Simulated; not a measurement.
# I6As4, HSE06: a self-consistent calculation at fixed positions

Program: an electronic-structure code (development build), plane waves with its own PAW datasets. The cell is a known structure type with other elements put in, at an estimated volume. It was generated, and needn't be a real material.

## Input

Lengths are in Å, energies in eV and positions fractional. Keys for the starting density, mixing and convergence are left out.

```yaml
crystal:
  lattice:
    - [0.0, 4.299899, 0.0]
    - [7.695488, -2.149949, 0.0]
    - [0.92362, 0.0, -10.557003]
  atoms:
    - { symbol: I, position: [0.375, 0.75, 0.966] }
    - { symbol: I, position: [0.625, 0.25, 0.034] }
    - { symbol: I, position: [0.78, 0.56, 0.663] }
    - { symbol: I, position: [0.22, 0.44, 0.337] }
    - { symbol: As, position: [0.615, 0.23, 0.555] }
    - { symbol: As, position: [0.385, 0.77, 0.445] }
    - { symbol: I, position: [0.032, 0.064, 0.718] }
    - { symbol: I, position: [0.968, 0.936, 0.282] }
    - { symbol: As, position: [0.205, 0.41, 0.855] }
    - { symbol: As, position: [0.795, 0.59, 0.145] }
kpoints:
  mp_grid: { grid: [3, 2, 1], shift: [0, 0, 0] }
magnetization:
  spin_polarized: false
scf:
  occupations: { method: gaussian, width: 0.0135 }
hamiltonian:
  pseudopotentials: { kind: paw }
  xc: hse06
basis:
  ecutwfc: 420
```

## Result

The hybrid ran on the mesh above. Its free energy and density were then corrected to a 4×3×2 mesh, by adding the change that a PBE run showed between the two meshes.

- Free energy: -64527.9812 eV per cell, -6452.7981 eV per atom (its zero depends on the PAW datasets)
- Valence electrons: 162
- k-points at the start of the run: 4
- Spin: not polarised

Electrons near each atom are the smooth valence density's integral over a sphere (radii in Å: I 1.40, As 1.40). The spheres may overlap, only waves up to 11 Å⁻¹ are summed, and the values aren't ionic charges.

| Atom | Electrons |
|---|---|
| I 1 | 15.00 |
| I 2 | 15.00 |
| I 3 | 14.96 |
| I 4 | 14.96 |
| As 5 | 13.54 |
| As 6 | 13.54 |
| I 7 | 14.97 |
| I 8 | 14.97 |
| As 9 | 13.52 |
| As 10 | 13.52 |

Long-wave Fourier components of the smooth valence density, as its integral over the cell times exp(-iG·r), in electrons:

| h k l | d, Å | Re | Im |
|---|---|---|---|
| 0 0 1 | 10.557 | -1.13 | 0.00 |
| 0 1 0 | 7.666 | -20.2 | 0.00 |
| 0 1 1 | 6.477 | 7.94 | 0.00 |
| 0 1 -1 | 5.961 | -24.0 | 0.00 |
| 0 0 2 | 5.279 | 0.23 | 0.00 |
| 0 1 2 | 4.536 | -12.7 | 0.00 |
| 0 1 -2 | 4.181 | 5.42 | 0.00 |
| 1 0 0 | 4.140 | 0.39 | 0.00 |
| 1 -1 0 | 4.140 | 0.39 | 0.00 |
| 1 -1 -1 | 3.886 | -3.51 | 0.00 |
| 1 0 1 | 3.886 | -3.54 | 0.00 |
| 0 2 0 | 3.833 | -2.25 | 0.00 |
| 1 0 -1 | 3.824 | -3.98 | 0.00 |
| 1 -1 1 | 3.824 | -3.96 | 0.00 |

This state isn't known to be the ground state.
